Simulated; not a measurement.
# W4Zr2H, PBE: a self-consistent calculation at fixed positions

Program: an electronic-structure code (development build), plane waves with its own PAW datasets. The cell is a crystal's, with a point defect. It was generated, and needn't be a real material.

## Input

Lengths are in Å, energies in eV and positions fractional. Keys for the starting density, mixing and convergence are left out.

```yaml
crystal:
  lattice:
    - [0.01238, 3.884918, 3.957703]
    - [4.039392, -0.002088, 3.972171]
    - [4.064759, 3.924753, -0.027455]
  atoms:
    - { symbol: W, position: [0.621905, 0.621622, 0.626935] }
    - { symbol: W, position: [0.122623, 0.632061, 0.617886] }
    - { symbol: W, position: [0.631314, 0.618451, 0.123863] }
    - { symbol: W, position: [0.630284, 0.13139, 0.628456] }
    - { symbol: Zr, position: [0.013681, 0.999353, 0.994123] }
    - { symbol: Zr, position: [0.245208, 0.257213, 0.25076] }
    - { symbol: H, position: [0.871946, 0.579351, 0.283386] }
kpoints:
  mp_grid: { grid: [4, 4, 4], shift: [0.0, 0.0, 0.0] }
magnetization:
  spin_polarized: false
scf:
  occupations: { method: fermi_dirac }
  lower_state_search: "off"
hamiltonian:
  pseudopotentials: { kind: paw }
  xc: pbe
basis:
  ecutwfc: 420
```

## Result

- Free energy: -49922.9165 eV per cell, -7131.8452 eV per atom (its zero depends on the PAW datasets)
- Energy extrapolated to zero smearing: -49922.8528 eV per cell
- Valence electrons: 81
- k-points at the start of the run: 36
- Spin: not polarised

Electrons near each atom are the smooth valence density's integral over a sphere (radii in Å: W 1.40, Zr 1.40, H 0.66). The spheres may overlap, only waves up to 11 Å⁻¹ are summed, and the values aren't ionic charges.

| Atom | Electrons |
|---|---|
| W 1 | 12.46 |
| W 2 | 12.36 |
| W 3 | 12.44 |
| W 4 | 12.35 |
| Zr 5 | 9.82 |
| Zr 6 | 9.88 |
| H 7 | 0.79 |

Long-wave Fourier components of the smooth valence density, as its integral over the cell times exp(-iG·r), in electrons:

| h k l | d, Å | Re | Im |
|---|---|---|---|
| 0 0 1 | 4.627 | -6.43 | 5.70 |
| 0 1 0 | 4.588 | -7.70 | 6.14 |
| 1 1 1 | 4.584 | -6.79 | -5.00 |
| 1 0 0 | 4.564 | -4.88 | 6.48 |
| 0 1 1 | 4.046 | 0.70 | 1.26 |
| 1 1 0 | 3.978 | 0.65 | -0.79 |
| 1 0 1 | 3.906 | -0.32 | -1.18 |
| 1 0 -1 | 2.841 | 10.4 | 0.48 |
| 1 2 1 | 2.832 | 10.7 | -0.47 |
| 1 1 2 | 2.823 | 11.4 | -0.85 |
| 0 1 -1 | 2.802 | 10.5 | -1.46 |
| 1 -1 0 | 2.797 | 10.5 | -1.66 |
| 2 1 1 | 2.772 | 10.0 | -1.86 |
| 0 1 2 | 2.439 | 12.0 | 12.8 |

This state isn't known to be the ground state.
